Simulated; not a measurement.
# O2KH, a composed functional: a self-consistent calculation at fixed positions

Program: an electronic-structure code (development build), plane waves with its own PAW datasets. The cell is a known structure type with other elements put in, then strained and with its atoms displaced. It was generated, and needn't be a real material.

## Input

Lengths are in Å, energies in eV and positions fractional. Keys for the starting density, mixing and convergence are left out.

```yaml
crystal:
  lattice:
    - [3.548062, 0.00515, -0.017289]
    - [0.008403, 5.667767, 0.030276]
    - [-0.014492, 0.015555, 2.897685]
  atoms:
    - { symbol: O, position: [0.007397, 0.267049, 0.447338] }
    - { symbol: O, position: [0.00416, 0.764959, 0.490627] }
    - { symbol: K, position: [0.446368, 0.504584, 0.973731] }
    - { symbol: H, position: [0.997309, 0.978807, 0.08422] }
kpoints:
  mp_grid: { grid: [5, 3, 6], shift: [0.0, 0.5, 0.5] }
magnetization:
  spin_polarized: false
scf:
  occupations: { method: fermi_dirac }
  lower_state_search: "off"
hamiltonian:
  pseudopotentials: { kind: paw }
  xc: { exchange: r2scan, correlation: pbesol }
basis:
  ecutwfc: 500
```

## Result

- Free energy: -2693.9251 eV per cell, -673.4813 eV per atom (its zero depends on the PAW datasets)
- Energy extrapolated to zero smearing: -2693.8440 eV per cell
- Valence electrons: 22
- k-points at the start of the run: 45
- Spin: not polarised

Electrons near each atom are the smooth valence density's integral over a sphere (radii in Å: O 0.95, K 1.40, H 0.66). The spheres may overlap, only waves up to 11 Å⁻¹ are summed, and the values aren't ionic charges.

| Atom | Electrons |
|---|---|
| O 1 | 5.29 |
| O 2 | 5.31 |
| K 3 | 7.95 |
| H 4 | 0.34 |

Long-wave Fourier components of the smooth valence density, as its integral over the cell times exp(-iG·r), in electrons:

| h k l | d, Å | Re | Im |
|---|---|---|---|
| 0 1 0 | 5.668 | -6.65 | 0.33 |
| 1 0 0 | 3.548 | 4.62 | -2.25 |
| 1 1 0 | 3.011 | 5.13 | 1.65 |
| 1 -1 0 | 3.003 | 5.19 | 1.75 |
| 0 0 1 | 2.897 | -3.21 | -1.09 |
| 0 2 0 | 2.834 | -3.17 | 1.56 |
| 0 1 1 | 2.591 | -5.01 | -0.85 |
| 0 1 -1 | 2.569 | -2.91 | 0.77 |
| 1 0 -1 | 2.255 | -9.78 | 1.10 |
| 1 0 1 | 2.233 | -9.38 | -2.92 |
| 1 2 0 | 2.217 | -9.58 | 0.70 |
| 1 -2 0 | 2.211 | -9.50 | -2.52 |
| 1 -1 -1 | 2.100 | 2.58 | 0.87 |
| 1 1 -1 | 2.091 | 4.28 | 0.34 |

This state isn't known to be the ground state.
